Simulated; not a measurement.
# F6PdCu, a composed functional: a self-consistent calculation at fixed positions

Program: an electronic-structure code (development build), plane waves with its own PAW datasets. The cell is a known structure type with other elements put in, then strained and with its atoms displaced. It was generated, and needn't be a real material.

## Input

Lengths are in Å, energies in eV and positions fractional. Keys for the starting density, mixing and convergence are left out.

```yaml
crystal:
  lattice:
    - [2.443448, 4.159141, 0.032234]
    - [-2.36517, 4.113947, 0.003592]
    - [0.000312, -2.738627, 4.446672]
  atoms:
    - { symbol: F, position: [0.261983, 0.632944, 0.805497] }
    - { symbol: F, position: [0.931652, 0.196884, 0.713686] }
    - { symbol: F, position: [0.596597, 0.963549, 0.791113] }
    - { symbol: F, position: [0.749244, 0.40343, 0.203076] }
    - { symbol: F, position: [0.144162, 0.696437, 0.196547] }
    - { symbol: F, position: [0.364371, 0.073096, 0.209102] }
    - { symbol: Pd, position: [0.001963, 0.040024, 0.018535] }
    - { symbol: Cu, position: [0.485525, 0.509264, 0.51543] }
kpoints:
  mp_grid: { grid: [5, 5, 4], shift: [0.0, 0.0, 0.0] }
magnetization:
  spin_polarized: false
scf:
  occupations: { method: cold, width: 0.0182 }
  lower_state_search: "off"
hamiltonian:
  pseudopotentials: { kind: paw }
  xc: { exchange: { rpbe: 0.31, rpw86: 0.69 }, correlation: vwn5 }
basis:
  ecutwfc: 420
```

## Result

- Free energy: -18666.0598 eV per cell, -2333.2575 eV per atom (its zero depends on the PAW datasets)
- Energy extrapolated to zero smearing: -18666.0601 eV per cell
- Valence electrons: 79
- k-points at the start of the run: 51
- Spin: not polarised

Electrons near each atom are the smooth valence density's integral over a sphere (radii in Å: F 0.96, Pd 1.40, Cu 1.40). The spheres may overlap, only waves up to 11 Å⁻¹ are summed, and the values aren't ionic charges.

| Atom | Electrons |
|---|---|
| F 1 | 6.79 |
| F 2 | 6.74 |
| F 3 | 6.75 |
| F 4 | 6.88 |
| F 5 | 6.75 |
| F 6 | 6.98 |
| Pd 7 | 19.72 |
| Cu 8 | 18.51 |

Long-wave Fourier components of the smooth valence density, as its integral over the cell times exp(-iG·r), in electrons:

| h k l | d, Å | Re | Im |
|---|---|---|---|
| 0 0 1 | 4.458 | 5.54 | 0.12 |
| 1 0 0 | 4.016 | -2.64 | -4.97 |
| 1 1 -1 | 3.942 | 0.98 | -3.61 |
| 0 1 0 | 3.934 | -0.62 | -2.60 |
| 1 1 0 | 3.531 | 31.7 | -3.29 |
| 1 0 -1 | 3.528 | 28.2 | 1.11 |
| 0 1 -1 | 3.519 | 27.1 | -2.91 |
| 1 0 1 | 2.632 | 18.9 | -3.26 |
| 0 1 1 | 2.590 | 21.3 | 1.40 |
| 1 1 -2 | 2.590 | 25.6 | 6.08 |
| 2 1 -1 | 2.412 | 8.85 | 1.80 |
| 1 -1 0 | 2.404 | 6.60 | 5.78 |
| 1 2 -1 | 2.373 | 9.55 | -2.51 |
| 1 1 1 | 2.255 | -7.18 | 0.98 |

This state isn't known to be the ground state.
